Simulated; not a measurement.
# Nb5Ni4P4, a composed functional: a self-consistent calculation at fixed positions

Program: an electronic-structure code (development build), plane waves with its own PAW datasets. The cell is a slab in vacuum. It was generated, and needn't be a real material.

## Input

Lengths are in Å, energies in eV and positions fractional. Keys for the starting density, mixing and convergence are left out.

```yaml
crystal:
  lattice:
    - [7.178608, 0.0, 0.0]
    - [-0.149843, 7.374501, 0.0]
    - [0.0, 0.0, 12.175926]
  atoms:
    - { symbol: Nb, position: [0.016947, 0.991826, 0.092169], spin: 1.0 }
    - { symbol: Nb, position: [0.196353, 0.235342, 0.25153], spin: -1.0 }
    - { symbol: Nb, position: [0.676256, 0.078639, 0.002998], spin: 1.0 }
    - { symbol: Nb, position: [0.000575, 0.616027, 0.178509], spin: -1.0 }
    - { symbol: Nb, position: [0.398667, 0.881339, 0.163234], spin: 1.0 }
    - { symbol: Ni, position: [0.702734, 0.465475, 0.059423], spin: -2.0 }
    - { symbol: Ni, position: [0.616395, 0.622046, 0.238548], spin: 2.0 }
    - { symbol: Ni, position: [0.341929, 0.493716, 0.111058], spin: -2.0 }
    - { symbol: Ni, position: [0.560779, 0.239213, 0.191356], spin: 2.0 }
    - { symbol: P, position: [0.182174, 0.6651, 0.005088] }
    - { symbol: P, position: [0.345466, 0.189842, 0.053067] }
    - { symbol: P, position: [0.840703, 0.271647, 0.147012] }
    - { symbol: P, position: [0.71702, 0.76894, 0.097656] }
kpoints:
  mp_grid: { grid: [3, 3, 1], shift: [0.5, 0.0, 0.0] }
magnetization:
  spin_polarized: true
scf:
  occupations: { method: cold, width: 0.0417 }
hamiltonian:
  pseudopotentials: { kind: paw }
  xc: { exchange: rpw86, correlation: pbe }
basis:
  ecutwfc: 420
```

## Result

- Free energy: -49498.4515 eV per cell, -3807.5732 eV per atom (its zero depends on the PAW datasets)
- Energy extrapolated to zero smearing: -49498.4517 eV per cell
- Valence electrons: 157
- k-points at the start of the run: 5
- Spin: collinear
- Total spin moment of the cell: about 0.1 μB

Electrons near each atom are the smooth valence density's integral over a sphere (radii in Å: Nb 1.40, Ni 1.38, P 1.39). The spheres may overlap, only waves up to 11 Å⁻¹ are summed, and the values aren't ionic charges. The spin moments are the program's own, from other spheres that don't overlap.

| Atom | Electrons | Spin moment, μB |
|---|---|---|
| Nb 1 | 11.30 | 0.00 |
| Nb 2 | 11.10 | -0.01 |
| Nb 3 | 11.31 | 0.04 |
| Nb 4 | 11.19 | 0.04 |
| Nb 5 | 11.11 | 0.00 |
| Ni 6 | 17.88 | 0.00 |
| Ni 7 | 17.56 | 0.01 |
| Ni 8 | 17.80 | 0.01 |
| Ni 9 | 17.91 | 0.00 |
| P 10 | 4.51 | 0.00 |
| P 11 | 4.67 | 0.00 |
| P 12 | 5.20 | 0.00 |
| P 13 | 4.98 | 0.00 |

Long-wave Fourier components of the smooth valence density, as the integral over the cell of the density times exp(-iG·r), in electrons:

| h k l | d, Å | Re | Im |
|---|---|---|---|
| 0 0 1 | 12.176 | 88.0 | -101 |
| 0 1 0 | 7.375 | -23.2 | -10.5 |
| 1 0 0 | 7.177 | -29.8 | 11.4 |
| 0 1 1 | 6.308 | -15.3 | 14.6 |
| 0 1 -1 | 6.308 | -4.27 | -26.4 |
| 1 0 1 | 6.183 | -11.9 | 33.3 |
| 1 0 -1 | 6.183 | -14.7 | -11.4 |
| 0 0 2 | 6.088 | -13.8 | -80.1 |
| 1 -1 0 | 5.196 | 12.3 | -16.0 |
| 1 1 0 | 5.092 | 12.1 | 2.35 |
| 1 -1 1 | 4.779 | -14.6 | -23.8 |
| 1 -1 -1 | 4.779 | 10.7 | 6.87 |
| 1 1 1 | 4.698 | 11.5 | 9.18 |
| 1 1 -1 | 4.698 | 23.0 | 12.3 |

This state isn't known to be the ground state.
